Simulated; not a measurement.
# CoTi3O12Ca4, PBE: a self-consistent calculation at fixed positions

Program: an electronic-structure code (development build), plane waves with its own PAW datasets. The cell is a crystal's, with a point defect. It was generated, and needn't be a real material.

## Input

Lengths are in Å, energies in eV and positions fractional. Keys for the starting density, mixing and convergence are left out.

```yaml
crystal:
  lattice:
    - [3.87308117, 3.87308117, 0.0]
    - [-3.87308117, 3.87308117, 0.0]
    - [0.0, 0.0, 7.74616233]
  atoms:
    - { symbol: Co, position: [0.0, 0.0, 0.0], spin: 4.0 }
    - { symbol: Ti, position: [0.0, 0.0, 0.5] }
    - { symbol: Ti, position: [0.5, 0.5, 0.0] }
    - { symbol: Ti, position: [0.5, 0.5, 0.5] }
    - { symbol: O, position: [0.25, 0.75, 0.0] }
    - { symbol: O, position: [0.25, 0.75, 0.5] }
    - { symbol: O, position: [0.75, 0.25, 0.0] }
    - { symbol: O, position: [0.75, 0.25, 0.5] }
    - { symbol: O, position: [0.25, 0.25, 0.0] }
    - { symbol: O, position: [0.25, 0.25, 0.5] }
    - { symbol: O, position: [0.75, 0.75, 0.0] }
    - { symbol: O, position: [0.75, 0.75, 0.5] }
    - { symbol: O, position: [0.0, 0.0, 0.25] }
    - { symbol: O, position: [0.0, 0.0, 0.75] }
    - { symbol: O, position: [0.5, 0.5, 0.25] }
    - { symbol: O, position: [0.5, 0.5, 0.75] }
    - { symbol: Ca, position: [0.5, 0.0, 0.25] }
    - { symbol: Ca, position: [0.5, 0.0, 0.75] }
    - { symbol: Ca, position: [0.0, 0.5, 0.25] }
    - { symbol: Ca, position: [0.0, 0.5, 0.75] }
kpoints:
  mp_grid: { grid: [4, 4, 3], shift: [0.5, 0.5, 0.0] }
magnetization:
  spin_polarized: true
scf:
  occupations: { method: fermi_dirac }
hamiltonian:
  pseudopotentials: { kind: paw }
  xc: pbe
basis:
  ecutwfc: 420
total_charge: -1
```

## Result

- Free energy: -26716.9506 eV per cell, -1335.8475 eV per atom (its zero depends on the PAW datasets)
- Energy extrapolated to zero smearing: -26716.9450 eV per cell
- Valence electrons: 166
- k-points at the start of the run: 6
- Spin: collinear, with every site's spin moment under 0.01 μB

Electrons near each atom are the smooth valence density's integral over a sphere (radii in Å: Co 1.39, Ti 1.40, O 0.95, Ca 1.40). The spheres may overlap, only waves up to 11 Å⁻¹ are summed, and the values aren't ionic charges.

| Atom | Electrons |
|---|---|
| Co 1 | 17.63 |
| Ti 2 | 12.26 |
| Ti 3 | 12.23 |
| Ti 4 | 12.29 |
| O 5 | 5.70 |
| O 6 | 5.76 |
| O 7 | 5.70 |
| O 8 | 5.76 |
| O 9 | 5.70 |
| O 10 | 5.76 |
| O 11 | 5.70 |
| O 12 | 5.76 |
| O 13 | 5.69 |
| O 14 | 5.69 |
| O 15 | 5.76 |
| O 16 | 5.76 |
| Ca 17 | 8.35 |
| Ca 18 | 8.35 |
| Ca 19 | 8.35 |
| Ca 20 | 8.35 |

Long-wave Fourier components of the smooth valence density, as its integral over the cell times exp(-iG·r), in electrons:

| h k l | d, Å | Re | Im |
|---|---|---|---|
| 0 0 1 | 7.746 | 5.26 | 0.00 |
| 0 1 0 | 5.477 | 5.27 | 0.00 |
| 1 0 0 | 5.477 | 5.27 | 0.00 |
| 0 1 1 | 4.472 | 5.30 | 0.00 |
| 0 1 -1 | 4.472 | 5.30 | 0.00 |
| 1 0 1 | 4.472 | 5.30 | 0.00 |
| 1 0 -1 | 4.472 | 5.30 | 0.00 |
| 1 1 0 | 3.873 | 33.0 | 0.00 |
| 1 -1 0 | 3.873 | 33.0 | 0.00 |
| 0 0 2 | 3.873 | 33.0 | 0.00 |
| 1 1 1 | 3.464 | 5.25 | 0.00 |
| 1 1 -1 | 3.464 | 5.25 | 0.00 |
| 1 -1 1 | 3.464 | 5.25 | 0.00 |
| 1 -1 -1 | 3.464 | 5.25 | 0.00 |

This state isn't known to be the ground state.
